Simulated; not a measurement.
# Si4As8, r2SCAN: a self-consistent calculation at fixed positions

Program: an electronic-structure code (development build), plane waves with its own PAW datasets. The cell is a slab in vacuum. It was generated, and needn't be a real material.

## Input

Lengths are in Å, energies in eV and positions fractional. Keys for the starting density, mixing and convergence are left out.

```yaml
crystal:
  lattice:
    - [5.97985, 0.0, 0.0]
    - [0.034466, -6.168525, 0.0]
    - [0.0, 0.0, 14.332261]
  atoms:
    - { symbol: Si, position: [0.978576, 0.987686, 0.313374] }
    - { symbol: Si, position: [0.487577, 0.006108, 0.109093] }
    - { symbol: Si, position: [0.988576, 0.494375, 0.09416] }
    - { symbol: Si, position: [0.486318, 0.490688, 0.305721] }
    - { symbol: As, position: [0.377296, 0.387375, 0.056603] }
    - { symbol: As, position: [0.869861, 0.611815, 0.365741] }
    - { symbol: As, position: [0.615509, 0.12319, 0.258958] }
    - { symbol: As, position: [0.101967, 0.909563, 0.160623] }
    - { symbol: As, position: [0.616873, 0.62731, 0.15208] }
    - { symbol: As, position: [0.089599, 0.386474, 0.270563] }
    - { symbol: As, position: [0.401173, 0.877201, 0.366577] }
    - { symbol: As, position: [0.869249, 0.124467, 0.058245] }
kpoints:
  mp_grid: { grid: [3, 3, 1], shift: [0.5, 0.5, 0.0] }
magnetization:
  spin_polarized: false
scf:
  occupations: { method: fermi_dirac }
  lower_state_search: "off"
hamiltonian:
  pseudopotentials: { kind: paw }
  xc: r2scan
basis:
  ecutwfc: 500
```

## Result

- Free energy: -41468.2748 eV per cell, -3455.6896 eV per atom (its zero depends on the PAW datasets)
- Energy extrapolated to zero smearing: -41468.1956 eV per cell
- Valence electrons: 136
- k-points at the start of the run: 5
- Spin: not polarised

Electrons near each atom are the smooth valence density's integral over a sphere (radii in Å: Si 1.40, As 1.40). The spheres may overlap, only waves up to 11 Å⁻¹ are summed, and the values aren't ionic charges.

| Atom | Electrons |
|---|---|
| Si 1 | 3.30 |
| Si 2 | 3.35 |
| Si 3 | 3.18 |
| Si 4 | 3.27 |
| As 5 | 14.02 |
| As 6 | 14.09 |
| As 7 | 14.23 |
| As 8 | 14.19 |
| As 9 | 14.14 |
| As 10 | 14.13 |
| As 11 | 13.90 |
| As 12 | 14.11 |

Long-wave Fourier components of the smooth valence density, as its integral over the cell times exp(-iG·r), in electrons:

| h k l | d, Å | Re | Im |
|---|---|---|---|
| 0 0 1 | 14.332 | 24.7 | -97.2 |
| 0 0 2 | 7.166 | -22.7 | -12.9 |
| 0 1 0 | 6.168 | 0.11 | -1.62 |
| 1 0 0 | 5.980 | -0.09 | 5.23 |
| 0 1 1 | 5.666 | 3.63 | -18.9 |
| 0 1 -1 | 5.666 | -2.01 | -17.0 |
| 1 0 1 | 5.519 | 3.91 | -0.24 |
| 1 0 -1 | 5.519 | -4.23 | 0.99 |
| 0 0 3 | 4.777 | 17.0 | -19.7 |
| 0 1 2 | 4.675 | -12.6 | -6.93 |
| 0 1 -2 | 4.675 | 8.43 | -1.03 |
| 1 0 2 | 4.591 | -1.55 | -1.27 |
| 1 0 -2 | 4.591 | -2.37 | -1.60 |
| 1 1 0 | 4.306 | -1.31 | -3.04 |

This state isn't known to be the ground state.
